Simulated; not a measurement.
# Ge4Ca2Be4, r2SCANh: a self-consistent calculation at fixed positions

Program: an electronic-structure code (development build), plane waves with its own PAW datasets. The cell matches entry 7222659 of the Crystallography Open Database, at 0.976 times its volume per atom.

## Input

Lengths are in Å, energies in eV and positions fractional. Keys for the starting density, mixing and convergence are left out.

```yaml
crystal:
  lattice:
    - [3.986986, 0.0, 0.0]
    - [0.0, 3.986986, 0.0]
    - [0.0, 0.0, 9.838533]
  atoms:
    - { symbol: Ge, position: [0.25, 0.25, 0.368] }
    - { symbol: Ge, position: [0.75, 0.75, 0.632] }
    - { symbol: Ca, position: [0.25, 0.25, 0.749] }
    - { symbol: Ca, position: [0.75, 0.75, 0.251] }
    - { symbol: Be, position: [0.25, 0.25, 0.108] }
    - { symbol: Be, position: [0.75, 0.75, 0.892] }
    - { symbol: Ge, position: [0.75, 0.25, 0.0] }
    - { symbol: Ge, position: [0.25, 0.75, 0.0] }
    - { symbol: Be, position: [0.75, 0.25, 0.5] }
    - { symbol: Be, position: [0.25, 0.75, 0.5] }
kpoints:
  mp_grid: { grid: [3, 3, 1], shift: [0, 0, 0] }
magnetization:
  spin_polarized: false
scf:
  occupations: { method: cold, width: 0.0934 }
hamiltonian:
  pseudopotentials: { kind: paw }
  xc: r2scanh
basis:
  ecutwfc: 500
```

## Result

The hybrid ran on the mesh above. Its free energy and density were then corrected to a 5×5×2 mesh, by adding the change that an r2SCAN run showed between the two meshes.

- Free energy: -21228.9365 eV per cell, -2122.8936 eV per atom (its zero depends on the PAW datasets)
- Valence electrons: 84
- k-points at the start of the run: 3
- Spin: not polarised

Electrons near each atom are the smooth valence density's integral over a sphere (radii in Å: Ge 1.40, Ca 1.40, Be 1.31). The spheres may overlap, only waves up to 11 Å⁻¹ are summed, and the values aren't ionic charges.

| Atom | Electrons |
|---|---|
| Ge 1 | 13.16 |
| Ge 2 | 13.16 |
| Ca 3 | 8.48 |
| Ca 4 | 8.48 |
| Be 5 | 2.19 |
| Be 6 | 2.19 |
| Ge 7 | 13.27 |
| Ge 8 | 13.27 |
| Be 9 | 1.87 |
| Be 10 | 1.87 |

Long-wave Fourier components of the smooth valence density, as its integral over the cell times exp(-iG·r), in electrons:

| h k l | d, Å | Re | Im |
|---|---|---|---|
| 0 0 1 | 9.838 | 7.79 | 0.00 |
| 0 0 2 | 4.919 | 9.46 | 0.00 |
| 0 1 1 | 3.695 | -4.14 | 0.00 |
| 0 1 -1 | 3.695 | 4.14 | 0.00 |
| 1 0 1 | 3.695 | -4.14 | 0.00 |
| 1 0 -1 | 3.695 | 4.14 | 0.00 |
| 0 0 3 | 3.280 | 34.8 | 0.00 |
| 0 1 2 | 3.097 | 18.3 | 0.00 |
| 0 1 -2 | 3.097 | -18.3 | 0.00 |
| 1 0 2 | 3.097 | 18.3 | 0.00 |
| 1 0 -2 | 3.097 | -18.3 | 0.00 |
| 1 1 0 | 2.819 | -10.4 | 0.00 |
| 1 -1 0 | 2.819 | 10.4 | 0.00 |
| 1 1 1 | 2.710 | 29.3 | 0.00 |

This state isn't known to be the ground state.
